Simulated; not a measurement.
# Li24Sb8, a composed functional: a self-consistent calculation at fixed positions

Program: an electronic-structure code (development build), plane waves with its own PAW datasets. The cell is disordered. It was generated, and needn't be a real material.

## Input

Lengths are in Å, energies in eV and positions fractional. Keys for the starting density, mixing and convergence are left out.

```yaml
crystal:
  lattice:
    - [8.63507, 0.420555, -2.418639]
    - [0.153577, 6.333107, 0.211439]
    - [0.216011, 0.292236, 10.776236]
  atoms:
    - { symbol: Li, position: [0.994227, 0.688032, 0.351178] }
    - { symbol: Li, position: [0.453606, 0.243967, 0.726859] }
    - { symbol: Li, position: [0.165544, 0.154775, 0.752018] }
    - { symbol: Li, position: [0.029343, 0.12937, 0.422471] }
    - { symbol: Li, position: [0.471315, 0.210695, 0.975979] }
    - { symbol: Li, position: [0.112039, 0.827998, 0.613099] }
    - { symbol: Li, position: [0.761349, 0.262055, 0.458892] }
    - { symbol: Li, position: [0.560628, 0.900797, 0.639351] }
    - { symbol: Li, position: [0.135511, 0.968206, 0.238416] }
    - { symbol: Li, position: [0.824596, 0.130591, 0.702661] }
    - { symbol: Li, position: [0.012375, 0.808912, 0.822613] }
    - { symbol: Li, position: [0.265006, 0.293079, 0.161259] }
    - { symbol: Li, position: [0.283906, 0.756913, 0.455551] }
    - { symbol: Li, position: [0.633902, 0.639957, 0.009061] }
    - { symbol: Li, position: [0.694028, 0.742357, 0.249755] }
    - { symbol: Li, position: [0.866347, 0.514707, 0.915375] }
    - { symbol: Li, position: [0.382366, 0.258694, 0.417905] }
    - { symbol: Li, position: [0.905336, 0.793031, 0.091388] }
    - { symbol: Li, position: [0.262713, 0.935387, 0.976941] }
    - { symbol: Li, position: [0.199365, 0.404648, 0.556748] }
    - { symbol: Li, position: [0.4417, 0.953181, 0.276987] }
    - { symbol: Li, position: [0.419687, 0.623587, 0.13712] }
    - { symbol: Li, position: [0.665087, 0.498254, 0.691243] }
    - { symbol: Li, position: [0.988879, 0.121922, 0.968679] }
    - { symbol: Sb, position: [0.94959, 0.379821, 0.183478] }
    - { symbol: Sb, position: [0.807907, 0.836246, 0.496212] }
    - { symbol: Sb, position: [0.410917, 0.650629, 0.785732] }
    - { symbol: Sb, position: [0.957395, 0.491161, 0.660939] }
    - { symbol: Sb, position: [0.556295, 0.596568, 0.432093] }
    - { symbol: Sb, position: [0.694344, 0.004252, 0.891632] }
    - { symbol: Sb, position: [0.207453, 0.465116, 0.916328] }
    - { symbol: Sb, position: [0.651903, 0.310559, 0.201322] }
kpoints:
  mp_grid: { grid: [2, 3, 2], shift: [0.5, 0.0, 0.0] }
magnetization:
  spin_polarized: false
scf:
  occupations: { method: cold, width: 0.1731 }
  lower_state_search: "off"
hamiltonian:
  pseudopotentials: { kind: paw }
  xc:
    exchange: { pbe: { weight: 1.0, kappa: 0.948, mu: 0.2274 } }
    correlation: lda
basis:
  ecutwfc: 420
```

## Result

- Free energy: -57403.8172 eV per cell, -1793.8693 eV per atom (its zero depends on the PAW datasets)
- Energy extrapolated to zero smearing: -57403.8118 eV per cell
- Valence electrons: 192
- k-points at the start of the run: 6
- Spin: not polarised

Electrons near each atom are the smooth valence density's integral over a sphere (radii in Å: Li 1.40, Sb 1.40). The spheres may overlap, only waves up to 11 Å⁻¹ are summed, and the values aren't ionic charges.

| Atom | Electrons |
|---|---|
| Li 1 | 2.78 |
| Li 2 | 2.71 |
| Li 3 | 2.76 |
| Li 4 | 2.59 |
| Li 5 | 2.77 |
| Li 6 | 2.78 |
| Li 7 | 2.81 |
| Li 8 | 2.66 |
| Li 9 | 2.65 |
| Li 10 | 2.79 |
| Li 11 | 2.80 |
| Li 12 | 2.67 |
| Li 13 | 2.70 |
| Li 14 | 2.78 |
| Li 15 | 2.77 |
| Li 16 | 2.59 |
| Li 17 | 2.59 |
| Li 18 | 2.74 |
| Li 19 | 2.58 |
| Li 20 | 2.66 |
| Li 21 | 2.69 |
| Li 22 | 2.71 |
| Li 23 | 2.72 |
| Li 24 | 2.72 |
| Sb 25 | 13.23 |
| Sb 26 | 13.31 |
| Sb 27 | 13.21 |
| Sb 28 | 13.34 |
| Sb 29 | 13.31 |
| Sb 30 | 13.26 |
| Sb 31 | 13.27 |
| Sb 32 | 13.24 |

Long-wave Fourier components of the smooth valence density, as its integral over the cell times exp(-iG·r), in electrons:

| h k l | d, Å | Re | Im |
|---|---|---|---|
| 0 0 1 | 10.411 | 1.28 | 9.35 |
| 1 0 0 | 8.668 | 0.10 | 23.3 |
| 1 0 -1 | 7.688 | -15.9 | -15.3 |
| 0 1 0 | 6.307 | -31.6 | 4.94 |
| 1 0 1 | 5.960 | 13.1 | -11.2 |
| 0 1 1 | 5.593 | -15.3 | -20.0 |
| 1 1 0 | 5.303 | -3.27 | 2.37 |
| 0 1 -1 | 5.215 | 18.1 | -21.0 |
| 0 0 2 | 5.206 | -5.07 | 9.34 |
| 1 0 -2 | 5.065 | -7.55 | 25.9 |
| 1 -1 0 | 4.919 | -1.86 | 23.4 |
| 1 1 -1 | 4.905 | 17.2 | 20.6 |
| 1 -1 -1 | 4.848 | 5.21 | 15.8 |
| 1 1 1 | 4.564 | -16.5 | 2.04 |

This state isn't known to be the ground state.
